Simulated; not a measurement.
# NdMn2Cr2, a composed functional: a self-consistent calculation at fixed positions

Program: an electronic-structure code (development build), plane waves with its own PAW datasets. The cell is a known structure type with other elements put in, at an estimated volume. It was generated, and needn't be a real material.

## Input

Lengths are in Å, energies in eV and positions fractional. Keys for the starting density, mixing and convergence are left out.

```yaml
crystal:
  lattice:
    - [0.0, 3.881883, 0.0]
    - [3.881883, 0.0, 0.0]
    - [1.940942, 1.940942, -5.102375]
  atoms:
    - { symbol: Nd, position: [0.0, 0.0, 0.0] }
    - { symbol: Mn, position: [0.75, 0.25, 0.5] }
    - { symbol: Mn, position: [0.25, 0.75, 0.5] }
    - { symbol: Cr, position: [0.3806, 0.3806, 0.2388] }
    - { symbol: Cr, position: [0.6194, 0.6194, 0.7612] }
kpoints:
  mp_grid: { grid: [5, 5, 4], shift: [0.5, 0.5, 0.5] }
magnetization:
  spin_polarized: false
scf:
  occupations: { method: gaussian, width: 0.137 }
  lower_state_search: "off"
hamiltonian:
  pseudopotentials: { kind: paw }
  xc: { exchange: { pbe: 0.59, b88: 0.41 }, correlation: pbe }
basis:
  ecutwfc: 420
```

## Result

- Free energy: -21902.7560 eV per cell, -4380.5512 eV per atom (its zero depends on the PAW datasets)
- Energy extrapolated to zero smearing: -21902.6514 eV per cell
- Valence electrons: 72
- k-points at the start of the run: 30
- Spin: not polarised

Electrons near each atom are the smooth valence density's integral over a sphere (radii in Å: Nd 1.40, Mn 1.40, Cr 1.40). The spheres may overlap, only waves up to 11 Å⁻¹ are summed, and the values aren't ionic charges.

| Atom | Electrons |
|---|---|
| Nd 1 | 11.68 |
| Mn 2 | 14.93 |
| Mn 3 | 14.93 |
| Cr 4 | 13.85 |
| Cr 5 | 13.85 |

Long-wave Fourier components of the smooth valence density, as its integral over the cell times exp(-iG·r), in electrons:

| h k l | d, Å | Re | Im |
|---|---|---|---|
| 0 0 1 | 5.102 | -14.0 | 0.00 |
| 0 1 0 | 3.628 | -7.31 | 0.00 |
| 0 1 1 | 3.628 | -7.31 | 0.00 |
| 1 0 0 | 3.628 | -7.31 | 0.00 |
| 1 0 1 | 3.628 | -7.31 | 0.00 |
| 1 1 1 | 2.745 | 3.73 | 0.00 |
| 1 -1 0 | 2.745 | 3.73 | 0.00 |
| 0 1 -1 | 2.558 | 15.7 | 0.00 |
| 1 0 -1 | 2.558 | 15.7 | 0.00 |
| 0 1 2 | 2.558 | 15.7 | 0.00 |
| 1 0 2 | 2.558 | 15.7 | 0.00 |
| 0 0 2 | 2.551 | 7.28 | 0.00 |
| 1 1 0 | 2.417 | 23.5 | 0.00 |
| 1 1 2 | 2.417 | 23.5 | 0.00 |

This state isn't known to be the ground state.
